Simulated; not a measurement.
# Li3LaZn2, a composed functional: a self-consistent calculation at fixed positions

Program: an electronic-structure code (development build), plane waves with its own PAW datasets. The cell is a known structure type with other elements put in, then strained and with its atoms displaced. It was generated, and needn't be a real material.

## Input

Lengths are in Å, energies in eV and positions fractional. Keys for the starting density, mixing and convergence are left out.

```yaml
crystal:
  lattice:
    - [4.270696, 0.004254, -0.00382]
    - [-2.131664, 3.696497, 0.005201]
    - [-0.006129, 0.006098, 6.848838]
  atoms:
    - { symbol: Li, position: [0.34913, 0.66737, 0.651616] }
    - { symbol: Li, position: [0.652718, 0.312997, 0.343435] }
    - { symbol: Li, position: [0.984587, 0.977763, 0.491571] }
    - { symbol: La, position: [0.014124, 0.00087, 0.989523] }
    - { symbol: Zn, position: [0.314337, 0.644504, 0.263363] }
    - { symbol: Zn, position: [0.673769, 0.352496, 0.750583] }
kpoints:
  mp_grid: { grid: [5, 5, 3], shift: [0.5, 0.0, 0.0] }
magnetization:
  spin_polarized: false
scf:
  occupations: { method: cold, width: 0.2528 }
  lower_state_search: "off"
hamiltonian:
  pseudopotentials: { kind: paw }
  xc:
    exchange: { pbe: { weight: 1.0, kappa: 1.177, mu: 0.2731 } }
    correlation: pbe
basis:
  ecutwfc: 420
```

## Result

- Free energy: -13624.9314 eV per cell, -2270.8219 eV per atom (its zero depends on the PAW datasets)
- Energy extrapolated to zero smearing: -13624.9253 eV per cell
- Valence electrons: 44
- k-points at the start of the run: 38
- Spin: not polarised

Electrons near each atom are the smooth valence density's integral over a sphere (radii in Å: Li 1.40, La 1.40, Zn 1.40). The spheres may overlap, only waves up to 11 Å⁻¹ are summed, and the values aren't ionic charges.

| Atom | Electrons |
|---|---|
| Li 1 | 2.94 |
| Li 2 | 2.91 |
| Li 3 | 2.72 |
| La 4 | 8.27 |
| Zn 5 | 11.26 |
| Zn 6 | 11.31 |

Long-wave Fourier components of the smooth valence density, as its integral over the cell times exp(-iG·r), in electrons:

| h k l | d, Å | Re | Im |
|---|---|---|---|
| 0 0 1 | 6.849 | 2.27 | 0.44 |
| 1 0 0 | 3.702 | -2.94 | -0.55 |
| 0 1 0 | 3.699 | -5.76 | 0.04 |
| 1 -1 0 | 3.695 | -3.07 | -0.66 |
| 0 0 2 | 3.424 | -12.6 | 2.41 |
| 1 0 -1 | 3.257 | 17.3 | 0.60 |
| 0 1 1 | 3.257 | 15.0 | -0.76 |
| 1 0 1 | 3.256 | -9.11 | -0.26 |
| 1 -1 -1 | 3.256 | -8.87 | -1.92 |
| 0 1 -1 | 3.252 | -7.07 | -1.03 |
| 1 -1 1 | 3.249 | 16.7 | -0.25 |
| 0 1 2 | 2.515 | 15.9 | 0.40 |
| 1 -1 -2 | 2.515 | 10.1 | 0.27 |
| 1 0 -2 | 2.515 | 12.9 | -0.07 |

This state isn't known to be the ground state.
